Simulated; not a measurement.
# CdCrF6, r2SCAN +U: a self-consistent calculation at fixed positions

Program: an electronic-structure code (development build), plane waves with its own PAW datasets. The cell is strained, with displaced atoms. It was generated, and needn't be a real material.

## Input

Lengths are in Å, energies in eV and positions fractional. Keys for the starting density, mixing and convergence are left out.

```yaml
crystal:
  lattice:
    - [2.508751, 4.282387, 0.129142]
    - [-2.673838, 4.3777, 0.09502]
    - [0.086175, -2.768564, 4.567874]
  atoms:
    - { symbol: Cd, position: [0.504217, 0.518863, 0.481586] }
    - { symbol: Cr, position: [0.992621, 0.981889, 0.977499] }
    - { symbol: F, position: [0.231687, 0.635554, 0.784631] }
    - { symbol: F, position: [0.923058, 0.174491, 0.758413] }
    - { symbol: F, position: [0.618782, 0.935237, 0.793559] }
    - { symbol: F, position: [0.807378, 0.373024, 0.271804] }
    - { symbol: F, position: [0.062131, 0.769608, 0.23397] }
    - { symbol: F, position: [0.373941, 0.079001, 0.241694] }
kpoints:
  mp_grid: { grid: [4, 4, 4], shift: [0.5, 0.0, 0.0] }
magnetization:
  spin_polarized: true
scf:
  occupations: { method: fermi_dirac }
hamiltonian:
  pseudopotentials: { kind: paw }
  xc: r2scan
  hubbard:
    projectors: all-electron-ortho-atomic
    sites:
      - { species: Cr, l: d, u_eff: 1.59 }
      - { species: F, l: p, u_eff: 0.0 }
    v: [{ species: [Cr, F], l: [d, p], v: 0.42, r_cut: 2.012 }]
basis:
  ecutwfc: 500
```

## Result

- Free energy: -16511.5481 eV per cell, -2063.9435 eV per atom (its zero depends on the PAW datasets)
- Energy extrapolated to zero smearing: -16511.5478 eV per cell
- Valence electrons: 76
- k-points at the start of the run: 32
- Spin: collinear
- Total spin moment of the cell: about 2.0 μB

Electrons near each atom are the smooth valence density's integral over a sphere (radii in Å: Cd 1.40, Cr 1.40, F 0.96). The spheres may overlap, only waves up to 11 Å⁻¹ are summed, and the values aren't ionic charges. The spin moments are the program's own, from other spheres that don't overlap.

| Atom | Electrons | Spin moment, μB |
|---|---|---|
| Cd 1 | 18.80 | 0.00 |
| Cr 2 | 15.24 | 1.52 |
| F 3 | 6.78 | 0.04 |
| F 4 | 6.79 | 0.01 |
| F 5 | 6.76 | 0.01 |
| F 6 | 6.79 | 0.00 |
| F 7 | 6.74 | -0.01 |
| F 8 | 6.70 | -0.02 |

Long-wave Fourier components of the smooth valence density, as its integral over the cell times exp(-iG·r), in electrons:

| h k l | d, Å | Re | Im |
|---|---|---|---|
| 0 0 1 | 4.638 | -1.73 | -0.81 |
| 0 1 0 | 4.316 | 1.26 | 3.51 |
| 1 0 0 | 4.217 | 0.10 | 0.85 |
| 1 1 -1 | 4.070 | -0.39 | 3.03 |
| 0 1 -1 | 3.766 | 29.2 | -3.73 |
| 1 1 0 | 3.760 | 28.0 | 0.47 |
| 1 0 -1 | 3.638 | 25.8 | -2.64 |
| 0 1 1 | 2.776 | 20.3 | 6.30 |
| 1 0 1 | 2.774 | 18.9 | 0.19 |
| 1 1 -2 | 2.644 | 17.1 | -5.97 |
| 1 -1 0 | 2.590 | 6.74 | 1.31 |
| 1 2 -1 | 2.560 | 6.09 | -6.83 |
| 2 1 -1 | 2.479 | 5.56 | -4.08 |
| 1 1 1 | 2.397 | -8.31 | 7.55 |

This state isn't known to be the ground state.
